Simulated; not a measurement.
# O8Fe4Mn2, PBE +U: a self-consistent calculation at fixed positions

Program: an electronic-structure code (development build), plane waves with its own PAW datasets. The cell matches entry 1528316 of the Crystallography Open Database, at 0.964 times its volume per atom.

## Input

Lengths are in Å, energies in eV and positions fractional. Keys for the starting density, mixing and convergence are left out.

```yaml
crystal:
  lattice:
    - [0.0, 4.19708737, 4.19708737]
    - [4.19708737, 0.0, 4.19708737]
    - [4.19708737, 4.19708737, 0.0]
  atoms:
    - { symbol: O, position: [0.2639, 0.2639, 0.2639] }
    - { symbol: O, position: [0.2917, 0.7361, 0.7361] }
    - { symbol: O, position: [0.2639, 0.2639, 0.7083] }
    - { symbol: O, position: [0.7361, 0.2917, 0.7361] }
    - { symbol: O, position: [0.7083, 0.2639, 0.2639] }
    - { symbol: O, position: [0.7361, 0.7361, 0.7361] }
    - { symbol: O, position: [0.2639, 0.7083, 0.2639] }
    - { symbol: O, position: [0.7361, 0.7361, 0.2917] }
    - { symbol: Fe, position: [0.5, 0.5, 0.5] }
    - { symbol: Fe, position: [0.0, 0.5, 0.5] }
    - { symbol: Fe, position: [0.5, 0.5, 0.0] }
    - { symbol: Fe, position: [0.5, 0.0, 0.5] }
    - { symbol: Mn, position: [0.125, 0.125, 0.125] }
    - { symbol: Mn, position: [0.875, 0.875, 0.875] }
kpoints:
  mp_grid: { grid: [4, 4, 4], shift: [0.0, 0.0, 0.0] }
magnetization:
  spin_polarized: true
scf:
  occupations: { method: cold, width: 0.1421 }
hamiltonian:
  pseudopotentials: { kind: paw }
  xc: pbe
  hubbard:
    projectors: all-electron-ortho-atomic
    sites:
      - { species: Fe, l: d, u_eff: 5.68 }
      - { species: Mn, l: d, u_eff: 3.61 }
basis:
  ecutwfc: 420
```

## Result

- Free energy: -30246.4799 eV per cell, -2160.4629 eV per atom (its zero depends on the PAW datasets)
- Energy extrapolated to zero smearing: -30246.4799 eV per cell
- Valence electrons: 142
- k-points at the start of the run: 8
- Spin: collinear
- Total spin moment of the cell: about 10.0 μB

Electrons near each atom are the smooth valence density's integral over a sphere (radii in Å: O 0.95, Fe 1.40, Mn 1.40). The spheres may overlap, only waves up to 11 Å⁻¹ are summed, and the values aren't ionic charges. The spin moments are the program's own, from other spheres that don't overlap.

| Atom | Electrons | Spin moment, μB |
|---|---|---|
| O 1 | 5.80 | 0.24 |
| O 2 | 5.80 | 0.24 |
| O 3 | 5.80 | 0.24 |
| O 4 | 5.80 | 0.24 |
| O 5 | 5.80 | 0.24 |
| O 6 | 5.80 | 0.24 |
| O 7 | 5.80 | 0.24 |
| O 8 | 5.80 | 0.24 |
| Fe 9 | 16.05 | 3.93 |
| Fe 10 | 16.05 | 3.93 |
| Fe 11 | 16.05 | 3.93 |
| Fe 12 | 16.05 | 3.93 |
| Mn 13 | 14.42 | -3.92 |
| Mn 14 | 14.42 | -3.92 |

Long-wave Fourier components of the smooth valence density, as its integral over the cell times exp(-iG·r), in electrons:

| h k l | d, Å | Re | Im |
|---|---|---|---|
| 0 0 1 | 4.846 | -14.9 | 0.00 |
| 0 1 0 | 4.846 | -14.9 | 0.00 |
| 1 0 0 | 4.846 | -14.9 | 0.00 |
| 1 1 1 | 4.846 | 14.9 | 0.00 |
| 1 2 1 | 2.968 | -21.6 | 0.00 |
| 2 1 1 | 2.968 | -21.6 | 0.00 |
| 0 1 -1 | 2.968 | 21.6 | 0.00 |
| 1 0 -1 | 2.968 | 21.6 | 0.00 |
| 1 1 2 | 2.968 | -21.6 | 0.00 |
| 1 -1 0 | 2.968 | 21.6 | 0.00 |
| 0 1 2 | 2.531 | -31.8 | 0.00 |
| 0 2 1 | 2.531 | -31.8 | 0.00 |
| 1 0 2 | 2.531 | -31.8 | 0.00 |
| 1 1 -1 | 2.531 | 31.8 | 0.00 |

This state isn't known to be the ground state.
